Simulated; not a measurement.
# Cl6K2LiTb, PBE: a self-consistent calculation at fixed positions

Program: an electronic-structure code (development build), plane waves with its own PAW datasets. The cell is a known structure type with other elements put in, at an estimated volume. It was generated, and needn't be a real material.

## Input

Lengths are in Å, energies in eV and positions fractional. Keys for the starting density, mixing and convergence are left out.

```yaml
crystal:
  lattice:
    - [0.0, 5.1469006, 5.1469006]
    - [5.1469006, 0.0, 5.1469006]
    - [5.1469006, 5.1469006, 0.0]
  atoms:
    - { symbol: Cl, position: [0.75, 0.25, 0.25] }
    - { symbol: Cl, position: [0.25, 0.75, 0.25] }
    - { symbol: Cl, position: [0.25, 0.75, 0.75] }
    - { symbol: Cl, position: [0.75, 0.25, 0.75] }
    - { symbol: Cl, position: [0.25, 0.25, 0.75] }
    - { symbol: Cl, position: [0.75, 0.75, 0.25] }
    - { symbol: K, position: [0.25, 0.25, 0.25] }
    - { symbol: K, position: [0.75, 0.75, 0.75] }
    - { symbol: Li, position: [0.5, 0.5, 0.5] }
    - { symbol: Tb, position: [0.0, 0.0, 0.0] }
kpoints:
  mp_grid: { grid: [3, 3, 3], shift: [0.0, 0.0, 0.0] }
magnetization:
  spin_polarized: true
scf:
  occupations: { method: gaussian, width: 0.015 }
hamiltonian:
  pseudopotentials: { kind: paw }
  xc: pbe
basis:
  ecutwfc: 420
```

## Result

- Free energy: -19721.5279 eV per cell, -1972.1528 eV per atom (its zero depends on the PAW datasets)
- Energy extrapolated to zero smearing: -19721.5279 eV per cell
- Valence electrons: 82
- k-points at the start of the run: 4
- Spin: collinear
- Total spin moment of the cell: about 6.0 μB

Electrons near each atom are the smooth valence density's integral over a sphere (radii in Å: Cl 1.28, K 1.40, Li 1.40, Tb 1.40). The spheres may overlap, only waves up to 11 Å⁻¹ are summed, and the values aren't ionic charges. The spin moments are the program's own, from other spheres that don't overlap.

| Atom | Electrons | Spin moment, μB |
|---|---|---|
| Cl 1 | 6.26 | 0.01 |
| Cl 2 | 6.26 | 0.01 |
| Cl 3 | 6.26 | 0.01 |
| Cl 4 | 6.26 | 0.01 |
| Cl 5 | 6.26 | 0.01 |
| Cl 6 | 6.26 | 0.01 |
| K 7 | 7.77 | 0.00 |
| K 8 | 7.77 | 0.00 |
| Li 9 | 2.60 | 0.00 |
| Tb 10 | 16.84 | 5.85 |

Long-wave Fourier components of the smooth valence density, as its integral over the cell times exp(-iG·r), in electrons:

| h k l | d, Å | Re | Im |
|---|---|---|---|
| 1 1 1 | 5.943 | 13.7 | 0.00 |
| 0 0 1 | 5.943 | 13.7 | 0.00 |
| 0 1 0 | 5.943 | 13.7 | 0.00 |
| 1 0 0 | 5.943 | 13.7 | 0.00 |
| 0 1 1 | 5.147 | 15.0 | 0.00 |
| 1 0 1 | 5.147 | 15.0 | 0.00 |
| 1 1 0 | 5.147 | 15.0 | 0.00 |
| 1 1 2 | 3.639 | 17.8 | 0.00 |
| 1 -1 0 | 3.639 | 17.8 | 0.00 |
| 1 2 1 | 3.639 | 17.8 | 0.00 |
| 2 1 1 | 3.639 | 17.8 | 0.00 |
| 0 1 -1 | 3.639 | 17.8 | 0.00 |
| 1 0 -1 | 3.639 | 17.8 | 0.00 |
| 1 2 2 | 3.104 | 9.96 | 0.00 |

This state isn't known to be the ground state. An open f shell has many self-consistent states, and a run often ends in a higher one.
